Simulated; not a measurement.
# Ti2Fe4O10, r2SCAN: a self-consistent calculation at fixed positions

Program: an electronic-structure code (development build), plane waves with its own PAW datasets. The cell matches entry 1011342 of the Crystallography Open Database, at 1.010 times its volume per atom.

## Input

Lengths are in Å, energies in eV and positions fractional. Keys for the starting density, mixing and convergence are left out.

```yaml
crystal:
  lattice:
    - [1.86864348, 4.91114622, 0.0]
    - [1.86864348, -4.91114622, 0.0]
    - [0.0, 0.0, -9.96275424]
  atoms:
    - { symbol: Ti, position: [0.19, 0.81, 0.75] }
    - { symbol: Ti, position: [0.81, 0.19, 0.25] }
    - { symbol: Fe, position: [0.135, 0.865, 0.44] }
    - { symbol: Fe, position: [0.865, 0.135, 0.94] }
    - { symbol: Fe, position: [0.865, 0.135, 0.56] }
    - { symbol: Fe, position: [0.135, 0.865, 0.06] }
    - { symbol: O, position: [0.73, 0.27, 0.75] }
    - { symbol: O, position: [0.27, 0.73, 0.25] }
    - { symbol: O, position: [0.045, 0.955, 0.89] }
    - { symbol: O, position: [0.955, 0.045, 0.39] }
    - { symbol: O, position: [0.955, 0.045, 0.11] }
    - { symbol: O, position: [0.045, 0.955, 0.61] }
    - { symbol: O, position: [0.31, 0.69, 0.905] }
    - { symbol: O, position: [0.69, 0.31, 0.405] }
    - { symbol: O, position: [0.69, 0.31, 0.095] }
    - { symbol: O, position: [0.31, 0.69, 0.595] }
kpoints:
  mp_grid: { grid: [5, 5, 2], shift: [0.5, 0.5, 0.5] }
magnetization:
  spin_polarized: false
scf:
  occupations: { method: fermi_dirac }
  lower_state_search: "off"
hamiltonian:
  pseudopotentials: { kind: paw }
  xc: r2scan
basis:
  ecutwfc: 500
```

## Result

- Free energy: -28639.7767 eV per cell, -1789.9860 eV per atom (its zero depends on the PAW datasets)
- Energy extrapolated to zero smearing: -28639.5650 eV per cell
- Valence electrons: 148
- k-points at the start of the run: 9
- Spin: not polarised

Electrons near each atom are the smooth valence density's integral over a sphere (radii in Å: Ti 1.40, Fe 1.40, O 0.95). The spheres may overlap, only waves up to 11 Å⁻¹ are summed, and the values aren't ionic charges.

| Atom | Electrons |
|---|---|
| Ti 1 | 11.99 |
| Ti 2 | 11.99 |
| Fe 3 | 16.19 |
| Fe 4 | 16.19 |
| Fe 5 | 16.19 |
| Fe 6 | 16.19 |
| O 7 | 5.76 |
| O 8 | 5.76 |
| O 9 | 5.72 |
| O 10 | 5.72 |
| O 11 | 5.72 |
| O 12 | 5.72 |
| O 13 | 5.72 |
| O 14 | 5.72 |
| O 15 | 5.72 |
| O 16 | 5.72 |

Long-wave Fourier components of the smooth valence density, as its integral over the cell times exp(-iG·r), in electrons:

| h k l | d, Å | Re | Im |
|---|---|---|---|
| 0 0 2 | 4.981 | 22.3 | 0.00 |
| 1 -1 0 | 4.911 | -28.5 | 0.00 |
| 1 -1 1 | 4.405 | -5.33 | 0.00 |
| 1 -1 -1 | 4.405 | 5.33 | 0.00 |
| 1 -1 2 | 3.497 | 14.4 | 0.00 |
| 1 -1 -2 | 3.497 | 14.4 | 0.00 |
| 1 0 0 | 3.493 | 48.2 | 0.00 |
| 0 1 0 | 3.493 | 48.2 | 0.00 |
| 1 0 1 | 3.296 | 4.93 | 0.00 |
| 1 0 -1 | 3.296 | -4.93 | 0.00 |
| 0 1 1 | 3.296 | -4.93 | 0.00 |
| 0 1 -1 | 3.296 | 4.93 | 0.00 |
| 1 0 2 | 2.860 | 18.1 | 0.00 |
| 1 0 -2 | 2.860 | 18.1 | 0.00 |

This state isn't known to be the ground state.
